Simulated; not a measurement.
# Be4Te4, a composed functional: a self-consistent calculation at fixed positions

Program: an electronic-structure code (development build), plane waves with its own PAW datasets. The cell is a known structure type with other elements put in, then strained and with its atoms displaced. It was generated, and needn't be a real material.

## Input

Lengths are in Å, energies in eV and positions fractional. Keys for the starting density, mixing and convergence are left out.

```yaml
crystal:
  lattice:
    - [6.016816, -0.064955, -0.039358]
    - [-0.060397, 5.631535, -0.110882]
    - [-0.023289, -0.070561, 3.446161]
  atoms:
    - { symbol: Be, position: [0.179832, 0.990421, 0.261222] }
    - { symbol: Be, position: [0.846161, 0.99894, 0.774592] }
    - { symbol: Be, position: [0.706901, 0.510568, 0.746667] }
    - { symbol: Be, position: [0.293866, 0.482616, 0.223427] }
    - { symbol: Te, position: [0.576688, 0.22627, 0.240552] }
    - { symbol: Te, position: [0.428168, 0.782933, 0.711394] }
    - { symbol: Te, position: [0.088599, 0.245689, 0.723359] }
    - { symbol: Te, position: [0.940586, 0.761523, 0.228066] }
kpoints:
  mp_grid: { grid: [2, 2, 4], shift: [0, 0, 0] }
magnetization:
  spin_polarized: false
scf:
  occupations: { method: fermi_dirac }
hamiltonian:
  pseudopotentials: { kind: paw }
  xc: { preset: r2scan0, exx: 0.08 }
basis:
  ecutwfc: 500
```

## Result

The hybrid ran on the mesh above. Its free energy and density were then corrected to a 3×3×5 mesh, by adding the change that an r2SCAN run showed between the two meshes.

- Free energy: -28345.1185 eV per cell, -3543.1398 eV per atom (its zero depends on the PAW datasets)
- Valence electrons: 72
- k-points at the start of the run: 12
- Spin: not polarised

Electrons near each atom are the smooth valence density's integral over a sphere (radii in Å: Be 1.31, Te 1.40). The spheres may overlap, only waves up to 11 Å⁻¹ are summed, and the values aren't ionic charges.

| Atom | Electrons |
|---|---|
| Be 1 | 3.01 |
| Be 2 | 2.77 |
| Be 3 | 2.06 |
| Be 4 | 2.17 |
| Te 5 | 14.49 |
| Te 6 | 14.49 |
| Te 7 | 14.73 |
| Te 8 | 14.78 |

Long-wave Fourier components of the smooth valence density, as its integral over the cell times exp(-iG·r), in electrons:

| h k l | d, Å | Re | Im |
|---|---|---|---|
| 1 0 0 | 6.015 | 0.56 | -2.00 |
| 0 1 0 | 5.627 | 6.13 | -0.14 |
| 1 -1 0 | 4.155 | -0.81 | -1.13 |
| 1 1 0 | 4.065 | -1.14 | 0.73 |
| 0 0 1 | 3.444 | -2.06 | -0.38 |
| 2 0 0 | 3.008 | 21.0 | -2.33 |
| 1 0 -1 | 3.007 | -13.3 | 3.23 |
| 0 1 -1 | 2.992 | -0.68 | 0.04 |
| 1 0 1 | 2.971 | 16.0 | 1.95 |
| 0 1 1 | 2.886 | -0.02 | 0.13 |
| 0 2 0 | 2.813 | -32.6 | 1.95 |
| 1 1 -1 | 2.679 | -31.3 | 7.45 |
| 1 -1 1 | 2.678 | -27.3 | -3.06 |
| 2 -1 0 | 2.677 | 29.3 | -2.22 |

This state isn't known to be the ground state.
